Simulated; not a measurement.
# Cs2LiAlF6, r2SCAN with spin-orbit coupling: a self-consistent calculation at fixed positions

Program: an electronic-structure code (development build), plane waves with its own PAW datasets. The cell is a known structure type with other elements put in, at an estimated volume. It was generated, and needn't be a real material.

## Input

Lengths are in Å, energies in eV and positions fractional. Keys for the starting density, mixing and convergence are left out.

```yaml
crystal:
  lattice:
    - [0.0, 4.009952, 4.009952]
    - [4.009952, 0.0, 4.009952]
    - [4.009952, 4.009952, 0.0]
  atoms:
    - { symbol: Cs, position: [0.25, 0.25, 0.25] }
    - { symbol: Cs, position: [0.75, 0.75, 0.75] }
    - { symbol: Li, position: [0.5, 0.5, 0.5] }
    - { symbol: Al, position: [0.0, 0.0, 0.0] }
    - { symbol: F, position: [0.7689, 0.2311, 0.2311] }
    - { symbol: F, position: [0.2311, 0.7689, 0.2311] }
    - { symbol: F, position: [0.2311, 0.7689, 0.7689] }
    - { symbol: F, position: [0.7689, 0.2311, 0.7689] }
    - { symbol: F, position: [0.2311, 0.2311, 0.7689] }
    - { symbol: F, position: [0.7689, 0.7689, 0.2311] }
kpoints:
  mp_grid: { grid: [4, 4, 4], shift: [0.0, 0.0, 0.0] }
magnetization:
  noncollinear: true
  spin_orbit: true
scf:
  occupations: { method: fermi_dirac, width: 0.1423 }
hamiltonian:
  pseudopotentials: { kind: paw_fr }
  xc: r2scan
basis:
  ecutwfc: 500
```

## Result

- Free energy: -16965.4809 eV per cell, -1696.5481 eV per atom (its zero depends on the PAW datasets)
- Energy extrapolated to zero smearing: -16965.4809 eV per cell
- Valence electrons: 66
- k-points at the start of the run: 8
- Spin: spinor wavefunctions, with every site's spin moment under 0.01 μB

Electrons near each atom are the smooth valence density's integral over a sphere (radii in Å: Cs 1.40, Li 1.40, Al 1.40, F 0.96). The spheres may overlap, only waves up to 11 Å⁻¹ are summed, and the values aren't ionic charges.

| Atom | Electrons |
|---|---|
| Cs 1 | 6.81 |
| Cs 2 | 6.81 |
| Li 3 | 2.82 |
| Al 4 | 4.04 |
| F 5 | 6.80 |
| F 6 | 6.80 |
| F 7 | 6.80 |
| F 8 | 6.80 |
| F 9 | 6.80 |
| F 10 | 6.80 |

Long-wave Fourier components of the smooth valence density, as the integral over the cell of the density times exp(-iG·r), in electrons:

| h k l | d, Å | Re | Im |
|---|---|---|---|
| 0 0 1 | 4.630 | 3.61 | 0.00 |
| 0 1 0 | 4.630 | 3.61 | 0.00 |
| 1 0 0 | 4.630 | 3.61 | 0.00 |
| 1 1 1 | 4.630 | 3.61 | 0.00 |
| 0 1 1 | 4.010 | 6.21 | 0.00 |
| 1 0 1 | 4.010 | 6.21 | 0.00 |
| 1 1 0 | 4.010 | 6.21 | 0.00 |
| 0 1 -1 | 2.836 | -2.78 | 0.00 |
| 1 0 -1 | 2.836 | -2.78 | 0.00 |
| 1 1 2 | 2.836 | -2.78 | 0.00 |
| 1 2 1 | 2.836 | -2.78 | 0.00 |
| 1 -1 0 | 2.836 | -2.78 | 0.00 |
| 2 1 1 | 2.836 | -2.78 | 0.00 |
| 0 1 2 | 2.418 | -2.65 | 0.00 |

This state isn't known to be the ground state.
